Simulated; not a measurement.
# Rb2SbAgCl6, r2SCAN: a self-consistent calculation at fixed positions

Program: an electronic-structure code (development build), plane waves with its own PAW datasets. The cell is a known structure type with other elements put in, at an estimated volume. It was generated, and needn't be a real material.

## Input

Lengths are in Å, energies in eV and positions fractional. Keys for the starting density, mixing and convergence are left out.

```yaml
crystal:
  lattice:
    - [0.0, 5.33114, 5.33114]
    - [5.33114, 0.0, 5.33114]
    - [5.33114, 5.33114, 0.0]
  atoms:
    - { symbol: Rb, position: [0.25, 0.25, 0.25], spin: 0.1 }
    - { symbol: Rb, position: [0.75, 0.75, 0.75], spin: 0.1 }
    - { symbol: Sb, position: [0.0, 0.0, 0.0], spin: 0.1 }
    - { symbol: Ag, position: [0.5, 0.5, 0.5], spin: 0.1 }
    - { symbol: Cl, position: [0.75373, 0.24627, 0.24627], spin: 0.1 }
    - { symbol: Cl, position: [0.24627, 0.75373, 0.24627], spin: 0.1 }
    - { symbol: Cl, position: [0.24627, 0.75373, 0.75373], spin: 0.1 }
    - { symbol: Cl, position: [0.75373, 0.24627, 0.75373], spin: 0.1 }
    - { symbol: Cl, position: [0.24627, 0.24627, 0.75373], spin: 0.1 }
    - { symbol: Cl, position: [0.75373, 0.75373, 0.24627], spin: 0.1 }
kpoints:
  mp_grid: { grid: [3, 3, 3], shift: [0.0, 0.0, 0.0] }
magnetization:
  spin_polarized: true
scf:
  occupations: { method: fermi_dirac, width: 0.0814 }
hamiltonian:
  pseudopotentials: { kind: paw }
  xc: r2scan
basis:
  ecutwfc: 500
total_charge: -1.0
```

## Result

- Free energy: -27168.4233 eV per cell, -2716.8423 eV per atom (its zero depends on the PAW datasets)
- Energy extrapolated to zero smearing: -27168.3953 eV per cell
- Valence electrons: 95
- k-points at the start of the run: 4
- Spin: collinear, with every site's spin moment under 0.01 μB

Electrons near each atom are the smooth valence density's integral over a sphere (radii in Å: Rb 1.40, Sb 1.40, Ag 1.40, Cl 1.28). The spheres may overlap, only waves up to 11 Å⁻¹ are summed, and the values aren't ionic charges.

| Atom | Electrons |
|---|---|
| Rb 1 | 7.44 |
| Rb 2 | 7.44 |
| Sb 3 | 13.02 |
| Ag 4 | 18.01 |
| Cl 5 | 6.25 |
| Cl 6 | 6.25 |
| Cl 7 | 6.25 |
| Cl 8 | 6.25 |
| Cl 9 | 6.25 |
| Cl 10 | 6.25 |

Long-wave Fourier components of the smooth valence density, as its integral over the cell times exp(-iG·r), in electrons:

| h k l | d, Å | Re | Im |
|---|---|---|---|
| 0 0 1 | 6.156 | -3.46 | 0.00 |
| 0 1 0 | 6.156 | -3.46 | 0.00 |
| 1 0 0 | 6.156 | -3.46 | 0.00 |
| 1 1 1 | 6.156 | -3.46 | 0.00 |
| 0 1 1 | 5.331 | 26.9 | 0.00 |
| 1 0 1 | 5.331 | 26.9 | 0.00 |
| 1 1 0 | 5.331 | 26.9 | 0.00 |
| 0 1 -1 | 3.770 | 26.2 | 0.00 |
| 1 0 -1 | 3.770 | 26.2 | 0.00 |
| 1 1 2 | 3.770 | 26.2 | 0.00 |
| 1 -1 0 | 3.770 | 26.2 | 0.00 |
| 1 2 1 | 3.770 | 26.2 | 0.00 |
| 2 1 1 | 3.770 | 26.2 | 0.00 |
| 0 1 2 | 3.215 | -4.18 | 0.00 |

This state isn't known to be the ground state.
